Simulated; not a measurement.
# Mg2Al2F10, r2SCAN: a self-consistent calculation at fixed positions

Program: an electronic-structure code (development build), plane waves with its own PAW datasets. The cell is strained, with displaced atoms. It was generated, and needn't be a real material.

## Input

Lengths are in Å, energies in eV and positions fractional. Keys for the starting density, mixing and convergence are left out.

```yaml
crystal:
  lattice:
    - [-0.17581, -0.096951, 6.998511]
    - [3.618328, -3.403385, 1.701352]
    - [3.557883, 3.227293, -1.881678]
  atoms:
    - { symbol: Mg, position: [0.010006, 0.00551, 0.991889] }
    - { symbol: Mg, position: [0.510561, 0.994445, 0.018761] }
    - { symbol: Al, position: [0.005392, 0.484375, 0.510791] }
    - { symbol: Al, position: [0.483035, 0.497296, 0.499719] }
    - { symbol: F, position: [0.999938, 0.736921, 0.739507] }
    - { symbol: F, position: [0.5058, 0.731442, 0.736101] }
    - { symbol: F, position: [0.992867, 0.285029, 0.249244] }
    - { symbol: F, position: [0.492366, 0.280527, 0.2678] }
    - { symbol: F, position: [0.252234, 0.518428, 0.49041] }
    - { symbol: F, position: [0.780519, 0.510629, 0.516699] }
    - { symbol: F, position: [0.34587, 0.801485, 0.196713] }
    - { symbol: F, position: [0.874542, 0.774, 0.254815] }
    - { symbol: F, position: [0.139413, 0.20807, 0.765195] }
    - { symbol: F, position: [0.64063, 0.231481, 0.779995] }
kpoints:
  mp_grid: { grid: [3, 4, 4], shift: [0.5, 0.0, 0.5] }
magnetization:
  spin_polarized: false
scf:
  occupations: { method: cold, width: 0.0119 }
  lower_state_search: "off"
hamiltonian:
  pseudopotentials: { kind: paw }
  xc: r2scan
total_charge: 1
basis:
  ecutwfc: 500
```

## Result

- Free energy: -13053.0954 eV per cell, -932.3640 eV per atom (its zero depends on the PAW datasets)
- Energy extrapolated to zero smearing: -13053.0955 eV per cell
- Valence electrons: 95
- k-points at the start of the run: 24
- Spin: not polarised

Electrons near each atom are the smooth valence density's integral over a sphere (radii in Å: Mg 1.40, Al 1.40, F 0.96). The spheres may overlap, only waves up to 11 Å⁻¹ are summed, and the values aren't ionic charges.

| Atom | Electrons |
|---|---|
| Mg 1 | 9.32 |
| Mg 2 | 9.08 |
| Al 3 | 6.72 |
| Al 4 | 6.14 |
| F 5 | 6.77 |
| F 6 | 6.80 |
| F 7 | 6.81 |
| F 8 | 6.84 |
| F 9 | 6.91 |
| F 10 | 6.86 |
| F 11 | 6.72 |
| F 12 | 6.72 |
| F 13 | 6.78 |
| F 14 | 6.74 |

Long-wave Fourier components of the smooth valence density, as its integral over the cell times exp(-iG·r), in electrons:

| h k l | d, Å | Re | Im |
|---|---|---|---|
| 1 0 0 | 6.101 | 2.17 | -0.86 |
| 0 1 0 | 4.964 | 2.43 | 1.05 |
| 1 0 -1 | 4.762 | -0.28 | -1.63 |
| 0 0 1 | 4.732 | 3.01 | 0.05 |
| 1 1 0 | 4.655 | -0.25 | -0.93 |
| 1 1 -1 | 3.762 | 0.46 | -4.76 |
| 0 1 1 | 3.582 | 28.3 | -1.23 |
| 1 -1 0 | 3.357 | -1.55 | -1.97 |
| 0 1 -1 | 3.287 | 28.7 | -1.20 |
| 2 0 -1 | 3.206 | -1.26 | -3.54 |
| 1 -1 -1 | 3.183 | -0.96 | -1.57 |
| 1 0 1 | 3.179 | -3.13 | -0.59 |
| 2 1 -1 | 3.123 | 22.8 | 1.32 |
| 2 1 0 | 3.080 | -0.43 | -4.73 |

This state isn't known to be the ground state.
